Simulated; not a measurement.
# BeSnAu, RPBE: a self-consistent calculation at fixed positions

Program: an electronic-structure code (development build), plane waves with its own PAW datasets. The cell is a known structure type with other elements put in, then strained and with its atoms displaced. It was generated, and needn't be a real material.

## Input

Lengths are in Å, energies in eV and positions fractional. Keys for the starting density, mixing and convergence are left out.

```yaml
crystal:
  lattice:
    - [0.031727, 2.75347, 2.652947]
    - [2.838727, -0.118543, 2.803217]
    - [2.838743, 2.903757, -0.118559]
  atoms:
    - { symbol: Be, position: [0.514714, 0.492548, 0.492413] }
    - { symbol: Sn, position: [0.00762, 0.990883, 0.004957] }
    - { symbol: Au, position: [0.262166, 0.24746, 0.226575] }
kpoints:
  mp_grid: { grid: [6, 5, 5], shift: [0.5, 0.5, 0.0] }
magnetization:
  spin_polarized: false
scf:
  occupations: { method: gaussian, width: 0.0492 }
  lower_state_search: "off"
hamiltonian:
  pseudopotentials: { kind: paw }
  xc: rpbe
basis:
  ecutwfc: 420
```

## Result

- Free energy: -19287.4801 eV per cell, -6429.1600 eV per atom (its zero depends on the PAW datasets)
- Energy extrapolated to zero smearing: -19287.4795 eV per cell
- Valence electrons: 35
- k-points at the start of the run: 75
- Spin: not polarised

Electrons near each atom are the smooth valence density's integral over a sphere (radii in Å: Be 1.31, Sn 1.40, Au 1.40). The spheres may overlap, only waves up to 11 Å⁻¹ are summed, and the values aren't ionic charges.

| Atom | Electrons |
|---|---|
| Be 1 | 2.05 |
| Sn 2 | 12.95 |
| Au 3 | 18.64 |

Long-wave Fourier components of the smooth valence density, as its integral over the cell times exp(-iG·r), in electrons:

| h k l | d, Å | Re | Im |
|---|---|---|---|
| 0 1 0 | 3.371 | 8.40 | -12.4 |
| 0 0 1 | 3.369 | 10.1 | -13.0 |
| 1 1 1 | 3.188 | 6.84 | 12.1 |
| 1 0 0 | 3.141 | 6.90 | -12.4 |
| 1 0 1 | 2.878 | -2.89 | -1.45 |
| 0 1 1 | 2.823 | -2.70 | -1.56 |
| 1 1 0 | 2.778 | -2.79 | 0.70 |
| 0 1 -1 | 2.100 | 13.1 | -0.50 |
| 1 1 2 | 2.027 | 12.2 | 1.39 |
| 1 -1 0 | 2.003 | 12.1 | -1.22 |
| 1 2 1 | 1.992 | 12.0 | 0.91 |
| 1 0 -1 | 1.968 | 11.7 | -1.61 |
| 2 1 1 | 1.910 | 11.3 | -0.28 |
| 1 0 2 | 1.778 | 3.21 | 4.92 |

This state isn't known to be the ground state.
